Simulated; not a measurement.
# Rb2F6Cr2, r2SCAN +U: a self-consistent calculation at fixed positions

Program: an electronic-structure code (development build), plane waves with its own PAW datasets. The cell is a known structure type with other elements put in, at an estimated volume. It was generated, and needn't be a real material.

## Input

Lengths are in Å, energies in eV and positions fractional. Keys for the starting density, mixing and convergence are left out.

```yaml
crystal:
  lattice:
    - [4.11844801, 0.0, 0.0]
    - [0.0, 4.11844801, 0.0]
    - [0.0, 0.0, 8.23689603]
  atoms:
    - { symbol: Rb, position: [0.0, 0.0, 0.0] }
    - { symbol: Rb, position: [0.0, 0.0, 0.5] }
    - { symbol: F, position: [0.5, 0.5, 0.0] }
    - { symbol: F, position: [0.5, 0.5, 0.5] }
    - { symbol: F, position: [0.0, 0.5, 0.25] }
    - { symbol: F, position: [0.0, 0.5, 0.75] }
    - { symbol: F, position: [0.5, 0.0, 0.25] }
    - { symbol: F, position: [0.5, 0.0, 0.75] }
    - { symbol: Cr, position: [0.5, 0.5, 0.25], spin: 3.0 }
    - { symbol: Cr, position: [0.5, 0.5, 0.75], spin: 3.0 }
kpoints:
  mp_grid: { grid: [5, 5, 3], shift: [0.0, 0.0, 0.0] }
magnetization:
  spin_polarized: true
scf:
  occupations: { method: gaussian, width: 0.1705 }
hamiltonian:
  pseudopotentials: { kind: paw }
  xc: r2scan
  hubbard:
    projectors: atomic
    sites: [{ species: Cr, l: d, u: 3.64, j: 0.82 }]
basis:
  ecutwfc: 500
```

## Result

- Free energy: -18188.3480 eV per cell, -1818.8348 eV per atom (its zero depends on the PAW datasets)
- Energy extrapolated to zero smearing: -18188.3422 eV per cell
- Valence electrons: 88
- k-points at the start of the run: 38 (the crystal's symmetry wasn't imposed)
- Spin: collinear
- Total spin moment of the cell: about 8.0 μB

Electrons near each atom are the smooth valence density's integral over a sphere (radii in Å: Rb 1.40, F 0.96, Cr 1.40). The spheres may overlap, only waves up to 11 Å⁻¹ are summed, and the values aren't ionic charges. The spin moments are the program's own, from other spheres that don't overlap.

| Atom | Electrons | Spin moment, μB |
|---|---|---|
| Rb 1 | 7.49 | 0.00 |
| Rb 2 | 7.49 | 0.00 |
| F 3 | 6.78 | 0.02 |
| F 4 | 6.78 | 0.02 |
| F 5 | 6.78 | 0.02 |
| F 6 | 6.77 | 0.01 |
| F 7 | 6.78 | 0.02 |
| F 8 | 6.77 | 0.01 |
| Cr 9 | 13.38 | 3.22 |
| Cr 10 | 13.40 | 3.28 |

Long-wave Fourier components of the smooth valence density, as the integral over the cell of the density times exp(-iG·r), in electrons:

| h k l | d, Å | Re | Im |
|---|---|---|---|
| 0 0 2 | 4.118 | -22.9 | 0.00 |
| 0 1 0 | 4.118 | -22.9 | 0.00 |
| 1 0 0 | 4.118 | -22.9 | 0.00 |
| 0 1 1 | 3.684 | 0.00 | -0.03 |
| 0 1 -1 | 3.684 | 0.00 | 0.04 |
| 1 0 1 | 3.684 | 0.00 | -0.03 |
| 1 0 -1 | 3.684 | 0.00 | 0.04 |
| 0 1 2 | 2.912 | 15.5 | 0.00 |
| 0 1 -2 | 2.912 | 15.5 | 0.00 |
| 1 0 2 | 2.912 | 15.5 | 0.00 |
| 1 0 -2 | 2.912 | 15.5 | 0.00 |
| 1 1 0 | 2.912 | 15.5 | 0.00 |
| 1 -1 0 | 2.912 | 15.5 | 0.00 |
| 0 0 3 | 2.746 | 0.00 | 0.10 |

This state isn't known to be the ground state.
